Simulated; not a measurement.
# Cl6K2Ti, a composed functional: a self-consistent calculation at fixed positions

Program: an electronic-structure code (development build), plane waves with its own PAW datasets. The cell is strained, with displaced atoms. It was generated, and needn't be a real material.

## Input

Lengths are in Å, energies in eV and positions fractional. Keys for the starting density, mixing and convergence are left out.

```yaml
crystal:
  lattice:
    - [-0.18486, 4.96981, 4.972289]
    - [4.996383, -0.010492, 4.797921]
    - [5.093661, 4.89272, -0.10777]
  atoms:
    - { symbol: Cl, position: [0.759962, 0.232552, 0.236993] }
    - { symbol: Cl, position: [0.260273, 0.785974, 0.267396] }
    - { symbol: Cl, position: [0.256482, 0.705511, 0.829658] }
    - { symbol: Cl, position: [0.774982, 0.2994, 0.74828] }
    - { symbol: Cl, position: [0.223022, 0.277717, 0.769066] }
    - { symbol: Cl, position: [0.810828, 0.737004, 0.260243] }
    - { symbol: K, position: [0.263395, 0.290277, 0.218667] }
    - { symbol: K, position: [0.640022, 0.758008, 0.814093] }
    - { symbol: Ti, position: [0.003567, 0.021422, 0.005243] }
kpoints:
  mp_grid: { grid: [3, 3, 3], shift: [0.5, 0.5, 0.0] }
magnetization:
  spin_polarized: false
scf:
  occupations: { method: cold, width: 0.0544 }
  lower_state_search: "off"
hamiltonian:
  pseudopotentials: { kind: paw }
  xc: { exchange: r2scan, correlation: pbe }
basis:
  ecutwfc: 500
```

## Result

- Free energy: -12108.9498 eV per cell, -1345.4389 eV per atom (its zero depends on the PAW datasets)
- Energy extrapolated to zero smearing: -12108.9498 eV per cell
- Valence electrons: 72
- k-points at the start of the run: 14
- Spin: not polarised

Electrons near each atom are the smooth valence density's integral over a sphere (radii in Å: Cl 1.28, K 1.40, Ti 1.40). The spheres may overlap, only waves up to 11 Å⁻¹ are summed, and the values aren't ionic charges.

| Atom | Electrons |
|---|---|
| Cl 1 | 6.27 |
| Cl 2 | 6.22 |
| Cl 3 | 6.27 |
| Cl 4 | 6.24 |
| Cl 5 | 6.25 |
| Cl 6 | 6.25 |
| K 7 | 7.82 |
| K 8 | 7.83 |
| Ti 9 | 10.75 |

Long-wave Fourier components of the smooth valence density, as its integral over the cell times exp(-iG·r), in electrons:

| h k l | d, Å | Re | Im |
|---|---|---|---|
| 1 0 0 | 5.941 | 8.58 | -2.41 |
| 0 0 1 | 5.820 | 17.2 | -1.51 |
| 0 1 0 | 5.674 | 5.38 | -0.97 |
| 1 1 1 | 5.661 | 16.4 | -2.36 |
| 0 1 1 | 5.131 | 6.80 | -3.03 |
| 1 0 1 | 4.936 | 5.65 | -6.37 |
| 1 1 0 | 4.933 | 7.57 | -4.18 |
| 1 0 -1 | 3.659 | 8.33 | 1.95 |
| 1 -1 0 | 3.587 | 8.71 | 6.11 |
| 1 1 2 | 3.527 | 12.2 | 0.87 |
| 2 1 1 | 3.512 | 10.3 | 7.76 |
| 0 1 -1 | 3.467 | 8.69 | 3.22 |
| 1 2 1 | 3.461 | 8.16 | -7.65 |
| 1 -1 -1 | 3.140 | 14.1 | 4.46 |

This state isn't known to be the ground state.
